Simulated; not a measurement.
# Ga2K4Na2As4, PBE: a self-consistent calculation at fixed positions

Program: an electronic-structure code (development build), plane waves with its own PAW datasets. The cell is a crystal's, with a point defect. It was generated, and needn't be a real material.

## Input

Lengths are in Å, energies in eV and positions fractional. Keys for the starting density, mixing and convergence are left out.

```yaml
crystal:
  lattice:
    - [-0.13144, -0.005426, 6.548887]
    - [7.158923, 0.20057, -0.134629]
    - [3.865751, 7.884796, -3.347871]
  atoms:
    - { symbol: Ga, position: [0.74799, 0.506426, 0.009682] }
    - { symbol: K, position: [0.240917, 0.514336, 0.987036] }
    - { symbol: Na, position: [0.307027, 0.00388, 0.010001] }
    - { symbol: Na, position: [0.752604, 0.014059, 0.986916] }
    - { symbol: As, position: [0.609004, 0.602577, 0.191843] }
    - { symbol: As, position: [0.407248, 0.414488, 0.77965] }
    - { symbol: As, position: [0.877578, 0.773237, 0.800491] }
    - { symbol: As, position: [0.085756, 0.197949, 0.189064] }
    - { symbol: Ga, position: [0.815119, 0.424986, 0.636518] }
    - { symbol: K, position: [0.201924, 0.554105, 0.343278] }
    - { symbol: K, position: [0.690969, 0.102032, 0.335686] }
    - { symbol: K, position: [0.335374, 0.929345, 0.659414] }
kpoints:
  mp_grid: { grid: [3, 3, 3], shift: [0.0, 0.5, 0.0] }
magnetization:
  spin_polarized: false
scf:
  occupations: { method: fermi_dirac }
  lower_state_search: "off"
hamiltonian:
  pseudopotentials: { kind: paw }
  xc: pbe
basis:
  ecutwfc: 420
```

## Result

- Free energy: -36115.3248 eV per cell, -3009.6104 eV per atom (its zero depends on the PAW datasets)
- Energy extrapolated to zero smearing: -36115.1632 eV per cell
- Valence electrons: 140
- k-points at the start of the run: 14
- Spin: not polarised

Electrons near each atom are the smooth valence density's integral over a sphere (radii in Å: Ga 1.40, K 1.40, Na 1.40, As 1.40). The spheres may overlap, only waves up to 11 Å⁻¹ are summed, and the values aren't ionic charges.

| Atom | Electrons |
|---|---|
| Ga 1 | 12.01 |
| K 2 | 8.17 |
| Na 3 | 8.27 |
| Na 4 | 8.28 |
| As 5 | 14.00 |
| As 6 | 13.85 |
| As 7 | 13.98 |
| As 8 | 13.97 |
| Ga 9 | 11.48 |
| K 10 | 7.83 |
| K 11 | 7.85 |
| K 12 | 7.83 |

Long-wave Fourier components of the smooth valence density, as its integral over the cell times exp(-iG·r), in electrons:

| h k l | d, Å | Re | Im |
|---|---|---|---|
| 0 0 1 | 7.773 | 33.6 | 3.43 |
| 0 1 1 | 6.636 | -13.9 | -0.74 |
| 0 1 0 | 6.359 | -24.1 | -2.08 |
| 1 0 0 | 6.032 | -2.51 | 12.3 |
| 1 0 -1 | 6.032 | 0.80 | 5.46 |
| 1 -1 -1 | 4.923 | -3.78 | 0.31 |
| 1 1 0 | 4.736 | -1.51 | -10.8 |
| 0 1 2 | 4.312 | 0.83 | 4.24 |
| 1 -1 -2 | 4.234 | -18.2 | -4.93 |
| 1 1 1 | 4.113 | -24.6 | -6.81 |
| 1 -1 0 | 4.088 | 17.0 | -4.89 |
| 0 1 -1 | 4.087 | 7.74 | 7.77 |
| 1 0 1 | 4.063 | -4.30 | 1.77 |
| 1 0 -2 | 4.063 | -2.68 | 3.59 |

This state isn't known to be the ground state.
